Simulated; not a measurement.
# O4I2Bi2Ba2, PBE0: a self-consistent calculation at fixed positions

Program: an electronic-structure code (development build), plane waves with its own PAW datasets. The cell is strained, with displaced atoms. It was generated, and needn't be a real material.

## Input

Lengths are in Å, energies in eV and positions fractional. Keys for the starting density, mixing and convergence are left out.

```yaml
crystal:
  lattice:
    - [5.970081, -0.086297, 0.05003]
    - [3.085061, -7.049327, 0.143415]
    - [-0.048144, 0.098304, -5.722376]
  atoms:
    - { symbol: O, position: [0.197873, 0.014362, 0.994959] }
    - { symbol: O, position: [0.736339, 0.998373, 0.519394] }
    - { symbol: O, position: [0.712042, 0.014676, 0.987061] }
    - { symbol: O, position: [0.252211, 0.991769, 0.559774] }
    - { symbol: I, position: [0.786811, 0.485986, 0.756825] }
    - { symbol: I, position: [0.264623, 0.481862, 0.259938] }
    - { symbol: Bi, position: [0.037808, 0.85012, 0.717601] }
    - { symbol: Bi, position: [0.884702, 0.177011, 0.227415] }
    - { symbol: Ba, position: [0.354219, 0.18831, 0.750407] }
    - { symbol: Ba, position: [0.587111, 0.842132, 0.257425] }
kpoints:
  mp_grid: { grid: [2, 2, 2], shift: [0, 0, 0] }
magnetization:
  spin_polarized: false
scf:
  occupations: { method: fermi_dirac }
hamiltonian:
  pseudopotentials: { kind: paw }
  xc: pbe0
basis:
  ecutwfc: 420
```

## Result

The hybrid ran on the mesh above. Its free energy and density were then corrected to a 4×3×3 mesh, by adding the change that a PBE run showed between the two meshes.

- Free energy: -54008.6126 eV per cell, -5400.8613 eV per atom (its zero depends on the PAW datasets)
- Valence electrons: 108
- k-points at the start of the run: 8
- Spin: not polarised

Electrons near each atom are the smooth valence density's integral over a sphere (radii in Å: O 0.95, I 1.40, Bi 1.40, Ba 1.40). The spheres may overlap, only waves up to 11 Å⁻¹ are summed, and the values aren't ionic charges.

| Atom | Electrons |
|---|---|
| O 1 | 5.67 |
| O 2 | 5.77 |
| O 3 | 5.68 |
| O 4 | 5.74 |
| I 5 | 15.16 |
| I 6 | 15.15 |
| Bi 7 | 12.75 |
| Bi 8 | 12.52 |
| Ba 9 | 7.69 |
| Ba 10 | 7.53 |

Long-wave Fourier components of the smooth valence density, as the integral over the cell of the density times exp(-iG·r), in electrons:

| h k l | d, Å | Re | Im |
|---|---|---|---|
| 0 1 0 | 7.001 | 13.3 | -5.64 |
| 0 0 1 | 5.719 | -0.89 | 3.48 |
| 1 1 0 | 5.547 | 4.72 | 2.27 |
| 1 0 0 | 5.435 | 12.0 | 2.80 |
| 0 1 -1 | 4.504 | 7.71 | -8.24 |
| 0 1 1 | 4.358 | -7.91 | -0.87 |
| 1 1 -1 | 4.039 | -11.4 | 0.38 |
| 1 0 -1 | 3.943 | 8.13 | -4.85 |
| 1 0 1 | 3.937 | -7.20 | 9.54 |
| 1 1 1 | 3.927 | 12.6 | -6.69 |
| 1 2 0 | 3.728 | 1.36 | 0.15 |
| 1 -1 0 | 3.627 | 1.63 | 1.46 |
| 0 2 0 | 3.501 | 28.8 | 5.85 |
| 1 2 -1 | 3.177 | 44.9 | 0.22 |

This state isn't known to be the ground state.
